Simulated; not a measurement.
# Zn12Co, a composed functional: a self-consistent calculation at fixed positions

Program: an electronic-structure code (development build), plane waves with its own PAW datasets. The cell is a crystal's, with a point defect. It was generated, and needn't be a real material.

## Input

Lengths are in Å, energies in eV and positions fractional. Keys for the starting density, mixing and convergence are left out.

```yaml
crystal:
  lattice:
    - [3.591741, 3.695059, 4.007223]
    - [3.636859, -3.836297, 4.098963]
    - [2.96044, 0.030783, -4.06419]
  atoms:
    - { symbol: Zn, position: [0.377384, 0.754013, 0.299858] }
    - { symbol: Zn, position: [0.199142, 0.627767, 0.680463] }
    - { symbol: Zn, position: [0.616211, 0.236237, 0.66867] }
    - { symbol: Zn, position: [0.791064, 0.392553, 0.34619] }
    - { symbol: Co, position: [0.019929, 0.010245, 0.513474] }
    - { symbol: Zn, position: [0.360592, 0.998227, 0.769109] }
    - { symbol: Zn, position: [0.008245, 0.656325, 0.21559] }
    - { symbol: Zn, position: [0.677786, 0.003989, 0.18368] }
    - { symbol: Zn, position: [0.21887, 0.265197, 0.369441] }
    - { symbol: Zn, position: [0.77975, 0.787311, 0.624042] }
    - { symbol: Zn, position: [0.594319, 0.604422, 0.955849] }
    - { symbol: Zn, position: [0.382396, 0.402895, 0.062482] }
    - { symbol: Zn, position: [0.973312, 0.004774, 0.969977] }
kpoints:
  mp_grid: { grid: [3, 3, 4], shift: [0.0, 0.0, 0.0] }
magnetization:
  spin_polarized: false
scf:
  occupations: { method: tetrahedron }
  lower_state_search: "off"
hamiltonian:
  pseudopotentials: { kind: paw }
  xc: { exchange: { rpw86: 0.83, b88: 0.17 }, correlation: lda }
basis:
  ecutwfc: 420
```

## Result

- Free energy: -45714.9420 eV per cell, -3516.5340 eV per atom (its zero depends on the PAW datasets)
- Valence electrons: 161
- k-points at the start of the run: 19
- Spin: not polarised

Electrons near each atom are the smooth valence density's integral over a sphere (radii in Å: Zn 1.40, Co 1.39). The spheres may overlap, only waves up to 11 Å⁻¹ are summed, and the values aren't ionic charges.

| Atom | Electrons |
|---|---|
| Zn 1 | 11.44 |
| Zn 2 | 11.43 |
| Zn 3 | 11.37 |
| Zn 4 | 11.28 |
| Co 5 | 16.80 |
| Zn 6 | 11.34 |
| Zn 7 | 11.49 |
| Zn 8 | 11.43 |
| Zn 9 | 11.32 |
| Zn 10 | 11.37 |
| Zn 11 | 11.48 |
| Zn 12 | 11.55 |
| Zn 13 | 11.46 |

Long-wave Fourier components of the smooth valence density, as its integral over the cell times exp(-iG·r), in electrons:

| h k l | d, Å | Re | Im |
|---|---|---|---|
| 0 1 0 | 6.212 | 11.4 | 8.71 |
| 1 0 0 | 6.073 | 2.93 | -0.67 |
| 1 1 0 | 5.307 | 17.3 | 12.9 |
| 0 0 1 | 4.914 | -10.7 | -7.39 |
| 0 1 -1 | 4.122 | -6.57 | -8.00 |
| 1 1 -1 | 4.058 | 3.02 | 0.04 |
| 1 0 -1 | 4.055 | -20.3 | 9.53 |
| 1 -1 0 | 3.765 | 14.7 | -1.76 |
| 0 1 1 | 3.632 | -12.8 | 17.1 |
| 1 0 1 | 3.622 | -17.4 | -4.71 |
| 1 1 1 | 3.277 | -1.53 | 11.0 |
| 1 2 0 | 3.232 | 7.40 | -4.35 |
| 2 1 0 | 3.173 | 8.51 | 8.85 |
| 0 2 0 | 3.106 | 8.88 | -6.27 |

This state isn't known to be the ground state.
